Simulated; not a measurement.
# Au2Mn, PBE: a self-consistent calculation at fixed positions

Program: an electronic-structure code (development build), plane waves with its own PAW datasets. The cell is a known structure type with other elements put in, then strained and with its atoms displaced. It was generated, and needn't be a real material.

## Input

Lengths are in Å, energies in eV and positions fractional. Keys for the starting density, mixing and convergence are left out.

```yaml
crystal:
  lattice:
    - [4.485558, -0.010231, 0.047658]
    - [-2.25164, 3.944413, -0.013729]
    - [0.028119, 0.006881, 2.617064]
  atoms:
    - { symbol: Au, position: [0.371529, 0.65999, 0.502365] }
    - { symbol: Au, position: [0.653405, 0.341357, 0.513589] }
    - { symbol: Mn, position: [0.986659, 0.964402, 0.955759] }
kpoints:
  mp_grid: { grid: [5, 5, 7], shift: [0.5, 0.0, 0.5] }
magnetization:
  spin_polarized: false
scf:
  occupations: { method: fermi_dirac }
  lower_state_search: "off"
hamiltonian:
  pseudopotentials: { kind: paw }
  xc: pbe
basis:
  ecutwfc: 420
```

## Result

- Free energy: -30195.0000 eV per cell, -10065.0000 eV per atom (its zero depends on the PAW datasets)
- Energy extrapolated to zero smearing: -30194.8909 eV per cell
- Valence electrons: 53
- k-points at the start of the run: 88
- Spin: not polarised

Electrons near each atom are the smooth valence density's integral over a sphere (radii in Å: Au 1.40, Mn 1.40). The spheres may overlap, only waves up to 11 Å⁻¹ are summed, and the values aren't ionic charges.

| Atom | Electrons |
|---|---|
| Au 1 | 18.23 |
| Au 2 | 18.22 |
| Mn 3 | 14.34 |

Long-wave Fourier components of the smooth valence density, as its integral over the cell times exp(-iG·r), in electrons:

| h k l | d, Å | Re | Im |
|---|---|---|---|
| 0 1 0 | 3.939 | -3.65 | 2.72 |
| 1 -1 0 | 3.905 | 3.04 | -1.01 |
| 1 0 0 | 3.890 | -5.92 | 2.40 |
| 0 0 1 | 2.617 | -11.3 | 3.63 |
| 1 -2 0 | 2.271 | 24.4 | -4.16 |
| 1 1 0 | 2.262 | 24.8 | 1.16 |
| 2 -1 0 | 2.242 | 23.8 | -2.85 |
| 1 0 1 | 2.193 | 17.4 | 1.64 |
| 1 -1 1 | 2.190 | 13.6 | 0.44 |
| 0 1 1 | 2.185 | 16.3 | 3.42 |
| 0 1 -1 | 2.174 | 16.3 | -0.06 |
| 1 -1 -1 | 2.158 | 11.7 | -3.37 |
| 1 0 -1 | 2.150 | 18.3 | -1.84 |
| 0 2 0 | 1.970 | 0.95 | 3.28 |

This state isn't known to be the ground state.
